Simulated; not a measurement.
# LuO6RuBa2, PBE: a self-consistent calculation at fixed positions

Program: an electronic-structure code (development build), plane waves with its own PAW datasets. The cell is strained, with displaced atoms. It was generated, and needn't be a real material.

## Input

Lengths are in Å, energies in eV and positions fractional. Keys for the starting density, mixing and convergence are left out.

```yaml
crystal:
  lattice:
    - [0.127966, 4.158469, 3.995711]
    - [4.09804, 0.046884, 4.076794]
    - [4.146148, 4.287659, -0.001224]
  atoms:
    - { symbol: Lu, position: [0.051279, 0.006594, 0.986442] }
    - { symbol: O, position: [0.736578, 0.276927, 0.259074] }
    - { symbol: O, position: [0.267908, 0.796434, 0.245823] }
    - { symbol: O, position: [0.232497, 0.76859, 0.71857] }
    - { symbol: O, position: [0.723543, 0.227542, 0.78591] }
    - { symbol: O, position: [0.29811, 0.240318, 0.734426] }
    - { symbol: O, position: [0.73472, 0.763476, 0.237654] }
    - { symbol: Ru, position: [0.489158, 0.490122, 0.503524] }
    - { symbol: Ba, position: [0.23463, 0.275019, 0.255416] }
    - { symbol: Ba, position: [0.747082, 0.766463, 0.75027] }
kpoints:
  mp_grid: { grid: [4, 4, 4], shift: [0.0, 0.0, 0.5] }
magnetization:
  spin_polarized: false
scf:
  occupations: { method: fermi_dirac }
  lower_state_search: "off"
hamiltonian:
  pseudopotentials: { kind: paw }
  xc: pbe
basis:
  ecutwfc: 420
```

## Result

- Free energy: -35921.8002 eV per cell, -3592.1800 eV per atom (its zero depends on the PAW datasets)
- Energy extrapolated to zero smearing: -35921.6794 eV per cell
- Valence electrons: 97
- k-points at the start of the run: 32
- Spin: not polarised

Electrons near each atom are the smooth valence density's integral over a sphere (radii in Å: Lu 1.40, O 0.95, Ru 1.40, Ba 1.40). The spheres may overlap, only waves up to 11 Å⁻¹ are summed, and the values aren't ionic charges.

| Atom | Electrons |
|---|---|
| Lu 1 | 23.66 |
| O 2 | 5.73 |
| O 3 | 5.72 |
| O 4 | 5.69 |
| O 5 | 5.61 |
| O 6 | 5.88 |
| O 7 | 5.62 |
| Ru 8 | 15.92 |
| Ba 9 | 7.42 |
| Ba 10 | 7.43 |

Long-wave Fourier components of the smooth valence density, as its integral over the cell times exp(-iG·r), in electrons:

| h k l | d, Å | Re | Im |
|---|---|---|---|
| 1 1 1 | 4.796 | 2.17 | -6.61 |
| 0 0 1 | 4.794 | 8.00 | 1.79 |
| 0 1 0 | 4.725 | 10.9 | -1.65 |
| 1 0 0 | 4.601 | 4.31 | -7.10 |
| 1 0 1 | 4.196 | 30.4 | -2.28 |
| 0 1 1 | 4.055 | 31.3 | 2.63 |
| 1 1 0 | 4.036 | 29.4 | -4.54 |
| 1 1 2 | 2.981 | 24.6 | -1.33 |
| 0 1 -1 | 2.939 | 24.1 | -3.30 |
| 1 2 1 | 2.890 | 21.6 | -5.59 |
| 2 1 1 | 2.879 | 21.2 | -5.02 |
| 1 -1 0 | 2.855 | 22.5 | -7.22 |
| 1 0 -1 | 2.832 | 21.6 | -2.91 |
| 1 0 2 | 2.554 | 5.75 | -2.74 |

This state isn't known to be the ground state.
